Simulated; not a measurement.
# W4Zr, PBE: a self-consistent calculation at fixed positions

Program: an electronic-structure code (development build), plane waves with its own PAW datasets. The cell is a crystal's, with a point defect. It was generated, and needn't be a real material.

## Input

Lengths are in Å, energies in eV and positions fractional. Keys for the starting density, mixing and convergence are left out.

```yaml
crystal:
  lattice:
    - [-0.103093, 3.96119, 3.901161]
    - [3.800523, -0.02882, 3.826888]
    - [3.789267, 3.875661, -0.017564]
  atoms:
    - { symbol: W, position: [0.610242, 0.620596, 0.65066] }
    - { symbol: W, position: [0.10254, 0.62099, 0.617031] }
    - { symbol: W, position: [0.614826, 0.620536, 0.133667] }
    - { symbol: W, position: [0.628465, 0.13001, 0.606392] }
    - { symbol: Zr, position: [0.004636, 0.004356, 0.012561] }
kpoints:
  mp_grid: { grid: [4, 4, 4], shift: [0.5, 0.0, 0.0] }
magnetization:
  spin_polarized: false
scf:
  occupations: { method: fermi_dirac }
  lower_state_search: "off"
hamiltonian:
  pseudopotentials: { kind: paw }
  xc: pbe
basis:
  ecutwfc: 420
```

## Result

- Free energy: -45717.6661 eV per cell, -9143.5332 eV per atom (its zero depends on the PAW datasets)
- Energy extrapolated to zero smearing: -45717.5416 eV per cell
- Valence electrons: 68
- k-points at the start of the run: 32
- Spin: not polarised

Electrons near each atom are the smooth valence density's integral over a sphere (radii in Å: W 1.40, Zr 1.40). The spheres may overlap, only waves up to 11 Å⁻¹ are summed, and the values aren't ionic charges.

| Atom | Electrons |
|---|---|
| W 1 | 12.49 |
| W 2 | 12.41 |
| W 3 | 12.48 |
| W 4 | 12.47 |
| Zr 5 | 9.84 |

Long-wave Fourier components of the smooth valence density, as its integral over the cell times exp(-iG·r), in electrons:

| h k l | d, Å | Re | Im |
|---|---|---|---|
| 1 0 0 | 4.586 | -6.16 | 14.5 |
| 0 1 0 | 4.470 | -6.95 | 13.3 |
| 0 0 1 | 4.454 | -6.46 | 13.1 |
| 1 1 1 | 4.425 | -3.37 | -17.9 |
| 1 0 1 | 3.931 | 5.83 | -0.94 |
| 1 1 0 | 3.872 | 8.35 | -0.48 |
| 0 1 1 | 3.844 | 6.20 | -0.72 |
| 1 -1 0 | 2.789 | 5.56 | -0.23 |
| 2 1 1 | 2.778 | 5.83 | -2.52 |
| 1 0 -1 | 2.761 | 5.27 | -0.41 |
| 0 1 -1 | 2.739 | 5.35 | 1.75 |
| 1 1 2 | 2.709 | 5.03 | 3.17 |
| 1 2 1 | 2.696 | 5.09 | 1.07 |
| 2 0 1 | 2.397 | 10.3 | 8.13 |

This state isn't known to be the ground state.
